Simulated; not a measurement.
# Mn2P2Cs2, r2SCAN: a self-consistent calculation at fixed positions

Program: an electronic-structure code (development build), plane waves with its own PAW datasets. The cell is a known structure type with other elements put in, then strained and with its atoms displaced. It was generated, and needn't be a real material.

## Input

Lengths are in Å, energies in eV and positions fractional. Keys for the starting density, mixing and convergence are left out.

```yaml
crystal:
  lattice:
    - [4.276374, 0.008523, 0.034291]
    - [0.008523, 4.285498, -0.080427]
    - [0.063945, -0.149975, 7.975112]
  atoms:
    - { symbol: Mn, position: [0.017355, 0.979437, 0.981415] }
    - { symbol: Mn, position: [0.531415, 0.503051, 0.994318] }
    - { symbol: P, position: [0.988116, 0.50645, 0.165448] }
    - { symbol: P, position: [0.485265, 9.9e-05, 0.830172] }
    - { symbol: Cs, position: [0.00161, 0.509595, 0.649844] }
    - { symbol: Cs, position: [0.479114, 0.994922, 0.354635] }
kpoints:
  mp_grid: { grid: [4, 4, 3], shift: [0.0, 0.0, 0.0] }
magnetization:
  spin_polarized: false
scf:
  occupations: { method: cold, width: 0.0731 }
  lower_state_search: "off"
hamiltonian:
  pseudopotentials: { kind: paw }
  xc: r2scan
basis:
  ecutwfc: 500
```

## Result

- Free energy: -20696.8073 eV per cell, -3449.4679 eV per atom (its zero depends on the PAW datasets)
- Energy extrapolated to zero smearing: -20696.8111 eV per cell
- Valence electrons: 58
- k-points at the start of the run: 26
- Spin: not polarised

Electrons near each atom are the smooth valence density's integral over a sphere (radii in Å: Mn 1.40, P 1.39, Cs 1.40). The spheres may overlap, only waves up to 11 Å⁻¹ are summed, and the values aren't ionic charges.

| Atom | Electrons |
|---|---|
| Mn 1 | 14.36 |
| Mn 2 | 14.33 |
| P 3 | 4.49 |
| P 4 | 4.61 |
| Cs 5 | 6.75 |
| Cs 6 | 6.73 |

Long-wave Fourier components of the smooth valence density, as the integral over the cell of the density times exp(-iG·r), in electrons:

| h k l | d, Å | Re | Im |
|---|---|---|---|
| 0 0 1 | 7.970 | 23.6 | 2.34 |
| 0 1 0 | 4.283 | -0.09 | 2.43 |
| 1 0 0 | 4.276 | 0.21 | 0.31 |
| 0 0 2 | 3.985 | 18.0 | 3.61 |
| 0 1 -1 | 3.833 | -0.13 | 2.83 |
| 1 0 1 | 3.793 | 0.27 | 4.54 |
| 1 0 -1 | 3.743 | 0.18 | -1.71 |
| 0 1 1 | 3.715 | -0.51 | 0.36 |
| 1 1 0 | 3.033 | 10.9 | -2.59 |
| 1 -1 0 | 3.019 | 10.7 | -5.20 |
| 0 1 -2 | 2.974 | -0.09 | -8.77 |
| 1 0 2 | 2.939 | 0.52 | -5.59 |
| 1 0 -2 | 2.892 | -0.85 | 7.36 |
| 0 1 2 | 2.864 | -0.46 | 10.8 |

This state isn't known to be the ground state. Spin polarisation was switched off, and a magnetic state may lie much lower.
